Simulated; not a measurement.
# Ge2Zn2Li4, a composed functional: a self-consistent calculation at fixed positions

Program: an electronic-structure code (development build), plane waves with its own PAW datasets. The cell is a known structure type with other elements put in, at an estimated volume. It was generated, and needn't be a real material.

## Input

Lengths are in Å, energies in eV and positions fractional. Keys for the starting density, mixing and convergence are left out.

```yaml
crystal:
  lattice:
    - [4.204117, 3.393497, 0.0]
    - [4.204117, -3.393497, 0.0]
    - [0.0, 0.0, -5.031109]
  atoms:
    - { symbol: Ge, position: [0.76858, 0.23142, 0.75] }
    - { symbol: Ge, position: [0.23142, 0.76858, 0.25] }
    - { symbol: Zn, position: [0.5, 0.5, 0.0] }
    - { symbol: Zn, position: [0.5, 0.5, 0.5] }
    - { symbol: Li, position: [0.31534, 0.03424, 0.75] }
    - { symbol: Li, position: [0.68466, 0.96576, 0.25] }
    - { symbol: Li, position: [0.03424, 0.31534, 0.25] }
    - { symbol: Li, position: [0.96576, 0.68466, 0.75] }
kpoints:
  mp_grid: { grid: [2, 2, 2], shift: [0, 0, 0] }
magnetization:
  spin_polarized: false
scf:
  occupations: { method: fermi_dirac }
hamiltonian:
  pseudopotentials: { kind: paw }
  xc: { preset: r2scan0, exx: 0.142 }
basis:
  ecutwfc: 500
```

## Result

The hybrid ran on the mesh above. Its free energy and density were then corrected to a 4×4×4 mesh, by adding the change that an r2SCAN run showed between the two meshes.

- Free energy: -16076.3569 eV per cell, -2009.5446 eV per atom (its zero depends on the PAW datasets)
- Valence electrons: 64
- k-points at the start of the run: 6
- Spin: not polarised

Electrons near each atom are the smooth valence density's integral over a sphere (radii in Å: Ge 1.40, Zn 1.40, Li 1.40). The spheres may overlap, only waves up to 11 Å⁻¹ are summed, and the values aren't ionic charges.

| Atom | Electrons |
|---|---|
| Ge 1 | 13.21 |
| Ge 2 | 13.21 |
| Zn 3 | 11.70 |
| Zn 4 | 11.70 |
| Li 5 | 2.48 |
| Li 6 | 2.48 |
| Li 7 | 2.48 |
| Li 8 | 2.48 |

Long-wave Fourier components of the smooth valence density, as the integral over the cell of the density times exp(-iG·r), in electrons:

| h k l | d, Å | Re | Im |
|---|---|---|---|
| 0 1 0 | 5.281 | -15.4 | 0.00 |
| 1 0 0 | 5.281 | -15.4 | 0.00 |
| 1 1 0 | 4.204 | 37.5 | 0.00 |
| 0 1 1 | 3.643 | 18.6 | 0.00 |
| 0 1 -1 | 3.643 | -18.6 | 0.00 |
| 1 0 1 | 3.643 | -18.6 | 0.00 |
| 1 0 -1 | 3.643 | 18.6 | 0.00 |
| 1 -1 0 | 3.393 | -3.96 | 0.00 |
| 1 -1 1 | 2.813 | 2.69 | 0.00 |
| 1 -1 -1 | 2.813 | -2.69 | 0.00 |
| 0 2 0 | 2.641 | -0.89 | 0.00 |
| 2 0 0 | 2.641 | -0.89 | 0.00 |
| 1 2 0 | 2.591 | -17.7 | 0.00 |
| 2 1 0 | 2.591 | -17.7 | 0.00 |

This state isn't known to be the ground state.
